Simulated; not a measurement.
# Ge4Nd4In2, PBE: a self-consistent calculation at fixed positions

Program: an electronic-structure code (development build), plane waves with its own PAW datasets. The cell is disordered. It was generated, and needn't be a real material.

## Input

Lengths are in Å, energies in eV and positions fractional. Keys for the starting density, mixing and convergence are left out.

```yaml
crystal:
  lattice:
    - [6.535637, 1.02601, -0.320074]
    - [-0.020758, 6.814399, -0.155686]
    - [0.04188, -0.8882, 5.505589]
  atoms:
    - { symbol: Ge, position: [0.827692, 0.891838, 0.773447] }
    - { symbol: Ge, position: [0.090065, 0.641923, 0.294697] }
    - { symbol: Ge, position: [0.935631, 0.356186, 0.370538] }
    - { symbol: Ge, position: [0.027723, 0.487069, 0.836017] }
    - { symbol: Nd, position: [0.334264, 0.248009, 0.144952] }
    - { symbol: Nd, position: [0.622019, 0.282464, 0.675829] }
    - { symbol: Nd, position: [0.173436, 0.026665, 0.582504] }
    - { symbol: Nd, position: [0.392876, 0.730128, 0.984809] }
    - { symbol: In, position: [0.615328, 0.667921, 0.467613] }
    - { symbol: In, position: [0.79797, 0.981353, 0.239381] }
kpoints:
  mp_grid: { grid: [3, 3, 4], shift: [0.5, 0.5, 0.0] }
magnetization:
  spin_polarized: false
scf:
  occupations: { method: fermi_dirac }
  lower_state_search: "off"
hamiltonian:
  pseudopotentials: { kind: paw }
  xc: pbe
basis:
  ecutwfc: 420
```

## Result

- Free energy: -57693.6313 eV per cell, -5769.3631 eV per atom (its zero depends on the PAW datasets)
- Energy extrapolated to zero smearing: -57692.5416 eV per cell
- Valence electrons: 138
- k-points at the start of the run: 19
- Spin: not polarised

Electrons near each atom are the smooth valence density's integral over a sphere (radii in Å: Ge 1.40, Nd 1.40, In 1.40). The spheres may overlap, only waves up to 11 Å⁻¹ are summed, and the values aren't ionic charges.

| Atom | Electrons |
|---|---|
| Ge 1 | 12.98 |
| Ge 2 | 13.06 |
| Ge 3 | 13.12 |
| Ge 4 | 12.85 |
| Nd 5 | 11.67 |
| Nd 6 | 11.66 |
| Nd 7 | 11.66 |
| Nd 8 | 11.63 |
| In 9 | 11.65 |
| In 10 | 11.65 |

Long-wave Fourier components of the smooth valence density, as its integral over the cell times exp(-iG·r), in electrons:

| h k l | d, Å | Re | Im |
|---|---|---|---|
| 0 1 0 | 6.633 | -5.17 | 4.66 |
| 1 0 0 | 6.541 | 18.0 | 6.08 |
| 0 0 1 | 5.480 | -10.5 | -3.52 |
| 1 1 0 | 5.033 | -8.83 | 7.19 |
| 0 1 -1 | 4.640 | -0.07 | 0.15 |
| 1 -1 0 | 4.355 | -4.40 | 9.21 |
| 1 0 -1 | 4.282 | 1.05 | -8.95 |
| 1 0 1 | 4.124 | -14.4 | -16.9 |
| 1 1 -1 | 4.047 | -8.02 | 12.8 |
| 0 1 1 | 3.904 | -1.17 | 9.61 |
| 1 -1 1 | 3.567 | 3.12 | 14.9 |
| 1 1 1 | 3.440 | -3.78 | 19.7 |
| 0 2 0 | 3.317 | -2.76 | 4.95 |
| 1 -1 -1 | 3.271 | -11.2 | 3.80 |

This state isn't known to be the ground state.
